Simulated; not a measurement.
# LiAl2O6ClN, a composed functional: a self-consistent calculation at fixed positions

Program: an electronic-structure code (development build), plane waves with its own PAW datasets. The cell is a crystal's, with a point defect. It was generated, and needn't be a real material.

## Input

Lengths are in Å, energies in eV and positions fractional. Keys for the starting density, mixing and convergence are left out.

```yaml
crystal:
  lattice:
    - [5.195348, 0.010714, -0.011867]
    - [-2.588396, 4.332484, -0.056394]
    - [-0.016652, -0.100992, 7.169885]
  atoms:
    - { symbol: Li, position: [0.986303, 0.985374, 0.001853] }
    - { symbol: Al, position: [0.354352, 0.708544, 0.019107] }
    - { symbol: Al, position: [0.658771, 0.3023, 0.990088] }
    - { symbol: O, position: [0.991636, 0.627587, 0.109014] }
    - { symbol: O, position: [0.340504, 0.344134, 0.111726] }
    - { symbol: O, position: [0.590599, 0.964945, 0.139357] }
    - { symbol: O, position: [0.38871, 0.971855, 0.866583] }
    - { symbol: O, position: [0.627372, 0.611198, 0.87802] }
    - { symbol: O, position: [0.009157, 0.345979, 0.857145] }
    - { symbol: Cl, position: [0.026223, 0.99897, 0.517107] }
    - { symbol: "N", position: [0.240323, 0.661212, 0.395952] }
kpoints:
  mp_grid: { grid: [4, 4, 3], shift: [0.5, 0.0, 0.0] }
magnetization:
  spin_polarized: false
scf:
  occupations: { method: fermi_dirac }
  lower_state_search: "off"
hamiltonian:
  pseudopotentials: { kind: paw }
  xc: { exchange: { pbe: 0.11, rpbe: 0.89 }, correlation: pbe }
basis:
  ecutwfc: 420
```

## Result

- Free energy: -6155.8001 eV per cell, -559.6182 eV per atom (its zero depends on the PAW datasets)
- Energy extrapolated to zero smearing: -6155.5833 eV per cell
- Valence electrons: 57
- k-points at the start of the run: 24
- Spin: not polarised

Electrons near each atom are the smooth valence density's integral over a sphere (radii in Å: Li 1.40, Al 1.40, O 0.95, Cl 1.28, N 1.02). The spheres may overlap, only waves up to 11 Å⁻¹ are summed, and the values aren't ionic charges.

| Atom | Electrons |
|---|---|
| Li 1 | 3.52 |
| Al 2 | 5.73 |
| Al 3 | 4.17 |
| O 4 | 5.59 |
| O 5 | 5.51 |
| O 6 | 5.78 |
| O 7 | 5.73 |
| O 8 | 5.52 |
| O 9 | 5.45 |
| Cl 10 | 5.82 |
| N 11 | 3.93 |

Long-wave Fourier components of the smooth valence density, as its integral over the cell times exp(-iG·r), in electrons:

| h k l | d, Å | Re | Im |
|---|---|---|---|
| 0 0 1 | 7.168 | 21.1 | -1.24 |
| 1 0 0 | 4.465 | 1.31 | -5.75 |
| 1 -1 0 | 4.449 | -1.92 | 2.25 |
| 0 1 0 | 4.337 | 1.26 | 4.15 |
| 1 0 -1 | 3.822 | -3.94 | 2.01 |
| 1 -1 1 | 3.798 | -2.27 | 1.66 |
| 1 -1 -1 | 3.762 | -3.47 | -2.67 |
| 1 0 1 | 3.759 | -8.82 | 3.50 |
| 0 1 -1 | 3.758 | -6.85 | -2.16 |
| 0 1 1 | 3.664 | -1.17 | -0.89 |
| 0 0 2 | 3.584 | 8.15 | 2.40 |
| 1 0 -2 | 2.821 | 3.36 | -0.67 |
| 1 -1 2 | 2.806 | 3.06 | -5.12 |
| 0 1 -2 | 2.802 | 4.29 | 3.94 |

This state isn't known to be the ground state.
